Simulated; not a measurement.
# Cu8Ba2S6, r2SCAN: a self-consistent calculation at fixed positions

Program: an electronic-structure code (development build), plane waves with its own PAW datasets. The cell is a slab in vacuum. It was generated, and needn't be a real material.

## Input

Lengths are in Å, energies in eV and positions fractional. Keys for the starting density, mixing and convergence are left out.

```yaml
crystal:
  lattice:
    - [7.133304, 0.0, 0.0]
    - [1.072217, 3.752455, 0.0]
    - [0.0, 0.0, 21.433971]
  atoms:
    - { symbol: Cu, position: [0.793569, 0.106671, 0.102838] }
    - { symbol: Cu, position: [0.246202, 0.944173, 0.34993] }
    - { symbol: Cu, position: [0.2244, 0.892797, 0.076854] }
    - { symbol: Cu, position: [0.809745, 0.129625, 0.317287] }
    - { symbol: Ba, position: [0.532463, 0.286646, 0.456996] }
    - { symbol: Ba, position: [0.509573, 0.75715, 0.212208] }
    - { symbol: S, position: [0.884813, 0.068167, 0.215027] }
    - { symbol: S, position: [0.173167, 0.990368, 0.455858] }
    - { symbol: S, position: [0.69675, 0.654955, 0.067457] }
    - { symbol: S, position: [0.326749, 0.369744, 0.306386] }
    - { symbol: S, position: [0.317384, 0.342709, 0.123416] }
    - { symbol: S, position: [0.722496, 0.684662, 0.365574] }
    - { symbol: Cu, position: [0.996792, 0.501966, 0.032833] }
    - { symbol: Cu, position: [0.01677, 0.515476, 0.270146] }
    - { symbol: Cu, position: [0.007668, 0.504152, 0.153829] }
    - { symbol: Cu, position: [0.039983, 0.505541, 0.392998] }
kpoints:
  mp_grid: { grid: [3, 5, 1], shift: [0.0, 0.5, 0.0] }
magnetization:
  spin_polarized: false
scf:
  occupations: { method: fermi_dirac }
  lower_state_search: "off"
hamiltonian:
  pseudopotentials: { kind: paw }
  xc: r2scan
basis:
  ecutwfc: 500
```

## Result

- Free energy: -70422.5319 eV per cell, -4401.4082 eV per atom (its zero depends on the PAW datasets)
- Energy extrapolated to zero smearing: -70422.4897 eV per cell
- Valence electrons: 208
- k-points at the start of the run: 8
- Spin: not polarised

Electrons near each atom are the smooth valence density's integral over a sphere (radii in Å: Cu 1.40, Ba 1.40, S 1.32). The spheres may overlap, only waves up to 11 Å⁻¹ are summed, and the values aren't ionic charges.

| Atom | Electrons |
|---|---|
| Cu 1 | 18.79 |
| Cu 2 | 18.91 |
| Cu 3 | 18.49 |
| Cu 4 | 18.80 |
| Ba 5 | 7.37 |
| Ba 6 | 7.42 |
| S 7 | 5.53 |
| S 8 | 5.34 |
| S 9 | 5.48 |
| S 10 | 5.59 |
| S 11 | 5.49 |
| S 12 | 5.51 |
| Cu 13 | 18.40 |
| Cu 14 | 18.70 |
| Cu 15 | 18.69 |
| Cu 16 | 18.60 |

Long-wave Fourier components of the smooth valence density, as its integral over the cell times exp(-iG·r), in electrons:

| h k l | d, Å | Re | Im |
|---|---|---|---|
| 0 0 1 | 21.434 | 17.2 | -139 |
| 0 0 2 | 10.717 | -7.47 | -2.96 |
| 0 0 3 | 7.145 | 31.1 | -58.0 |
| 1 0 0 | 6.859 | 69.5 | -7.14 |
| 1 0 1 | 6.532 | 16.0 | -38.3 |
| 1 0 -1 | 6.532 | 18.5 | 55.7 |
| 1 0 2 | 5.777 | 5.71 | -13.4 |
| 1 0 -2 | 5.777 | -15.5 | -5.26 |
| 0 0 4 | 5.359 | -35.4 | -45.9 |
| 1 0 3 | 4.948 | 6.32 | -21.5 |
| 1 0 -3 | 4.948 | 31.4 | 9.16 |
| 0 0 5 | 4.287 | -26.5 | -1.89 |
| 1 0 4 | 4.223 | -6.43 | -8.98 |
| 1 0 -4 | 4.223 | -8.95 | 21.4 |

This state isn't known to be the ground state.
